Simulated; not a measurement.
# RbF6Bi, r2SCAN: a self-consistent calculation at fixed positions

Program: an electronic-structure code (development build), plane waves with its own PAW datasets. The cell is a known structure type with other elements put in, then strained and with its atoms displaced. It was generated, and needn't be a real material.

## Input

Lengths are in Å, energies in eV and positions fractional. Keys for the starting density, mixing and convergence are left out.

```yaml
crystal:
  lattice:
    - [4.003295, 2.226243, 2.844957]
    - [-3.84283, 2.280874, 2.568922]
    - [0.127544, -4.601606, 2.785359]
  atoms:
    - { symbol: Rb, position: [0.490066, 0.503947, 0.501083] }
    - { symbol: F, position: [0.711238, 0.79231, 0.107556] }
    - { symbol: F, position: [0.100329, 0.718282, 0.796906] }
    - { symbol: F, position: [0.790116, 0.090307, 0.704902] }
    - { symbol: F, position: [0.298989, 0.206407, 0.903678] }
    - { symbol: F, position: [0.900559, 0.289902, 0.215] }
    - { symbol: F, position: [0.218618, 0.911173, 0.278595] }
    - { symbol: Bi, position: [0.989513, 0.002774, 0.01082] }
kpoints:
  mp_grid: { grid: [4, 4, 4], shift: [0.5, 0.5, 0.0] }
magnetization:
  spin_polarized: false
scf:
  occupations: { method: fermi_dirac }
  lower_state_search: "off"
hamiltonian:
  pseudopotentials: { kind: paw }
  xc: r2scan
basis:
  ecutwfc: 500
```

## Result

- Free energy: -20548.5886 eV per cell, -2568.5736 eV per atom (its zero depends on the PAW datasets)
- Energy extrapolated to zero smearing: -20548.5886 eV per cell
- Valence electrons: 66
- k-points at the start of the run: 32
- Spin: not polarised

Electrons near each atom are the smooth valence density's integral over a sphere (radii in Å: Rb 1.40, F 0.96, Bi 1.40). The spheres may overlap, only waves up to 11 Å⁻¹ are summed, and the values aren't ionic charges.

| Atom | Electrons |
|---|---|
| Rb 1 | 7.43 |
| F 2 | 6.78 |
| F 3 | 6.77 |
| F 4 | 6.71 |
| F 5 | 6.72 |
| F 6 | 6.81 |
| F 7 | 6.74 |
| Bi 8 | 13.75 |

Long-wave Fourier components of the smooth valence density, as its integral over the cell times exp(-iG·r), in electrons:

| h k l | d, Å | Re | Im |
|---|---|---|---|
| 1 0 0 | 5.344 | 14.7 | 0.27 |
| 0 0 1 | 5.312 | 15.6 | -1.32 |
| 0 1 0 | 5.070 | 16.3 | -0.01 |
| 0 1 -1 | 3.968 | 12.8 | 0.81 |
| 1 0 -1 | 3.925 | 11.8 | 0.54 |
| 1 -1 0 | 3.916 | 12.2 | 0.74 |
| 1 0 1 | 3.628 | 15.7 | -0.69 |
| 1 1 0 | 3.479 | 14.9 | 0.56 |
| 0 1 1 | 3.426 | 14.9 | -0.27 |
| 1 -1 1 | 3.239 | 10.5 | -1.41 |
| 1 1 -1 | 3.136 | 11.6 | 0.29 |
| 1 -1 -1 | 3.072 | 9.52 | -0.59 |
| 1 1 1 | 2.728 | -22.0 | 0.65 |
| 2 0 0 | 2.672 | -4.48 | 2.39 |

This state isn't known to be the ground state.
